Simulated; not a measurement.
# EuBi2Ti2, r2SCAN: a self-consistent calculation at fixed positions

Program: an electronic-structure code (development build), plane waves with its own PAW datasets. The cell is a known structure type with other elements put in, at an estimated volume. It was generated, and needn't be a real material.

## Input

Lengths are in Å, energies in eV and positions fractional. Keys for the starting density, mixing and convergence are left out.

```yaml
crystal:
  lattice:
    - [4.79187379, 0.0, 0.0]
    - [-2.39593689, 4.14988828, 0.0]
    - [0.0, 0.0, 7.86979607]
  atoms:
    - { symbol: Eu, position: [0.0, 0.0, 0.0] }
    - { symbol: Bi, position: [0.6667, 0.3333, 0.24992] }
    - { symbol: Bi, position: [0.3333, 0.6667, 0.75008] }
    - { symbol: Ti, position: [0.6667, 0.3333, 0.6276] }
    - { symbol: Ti, position: [0.3333, 0.6667, 0.3724] }
kpoints:
  mp_grid: { grid: [4, 4, 3], shift: [0.0, 0.0, 0.0] }
magnetization:
  spin_polarized: false
scf:
  occupations: { method: fermi_dirac, width: 0.0601 }
  lower_state_search: standard
hamiltonian:
  pseudopotentials: { kind: paw }
  xc: r2scan
basis:
  ecutwfc: 500
```

## Result

- Free energy: -38604.6602 eV per cell, -7720.9320 eV per atom (its zero depends on the PAW datasets)
- Energy extrapolated to zero smearing: -38604.5869 eV per cell
- Valence electrons: 71
- k-points at the start of the run: 17
- Spin: not polarised

Electrons near each atom are the smooth valence density's integral over a sphere (radii in Å: Eu 1.40, Bi 1.40, Ti 1.40). The spheres may overlap, only waves up to 11 Å⁻¹ are summed, and the values aren't ionic charges.

| Atom | Electrons |
|---|---|
| Eu 1 | 14.65 |
| Bi 2 | 13.05 |
| Bi 3 | 13.05 |
| Ti 4 | 10.54 |
| Ti 5 | 10.54 |

Long-wave Fourier components of the smooth valence density, as its integral over the cell times exp(-iG·r), in electrons:

| h k l | d, Å | Re | Im |
|---|---|---|---|
| 0 1 0 | 4.150 | -7.37 | 0.00 |
| 1 0 0 | 4.150 | -7.37 | 0.00 |
| 1 -1 0 | 4.150 | -7.38 | 0.00 |
| 0 0 2 | 3.935 | -9.00 | 0.00 |
| 0 1 1 | 3.671 | 10.7 | 0.00 |
| 0 1 -1 | 3.671 | 23.3 | 0.00 |
| 1 0 1 | 3.671 | 23.3 | 0.00 |
| 1 0 -1 | 3.671 | 10.7 | 0.00 |
| 1 -1 1 | 3.671 | 10.7 | 0.00 |
| 1 -1 -1 | 3.671 | 23.3 | 0.00 |
| 0 1 2 | 2.855 | 4.89 | 0.00 |
| 0 1 -2 | 2.855 | 28.9 | 0.00 |
| 1 0 2 | 2.855 | 28.9 | 0.00 |
| 1 0 -2 | 2.855 | 4.89 | 0.00 |

This state isn't known to be the ground state.
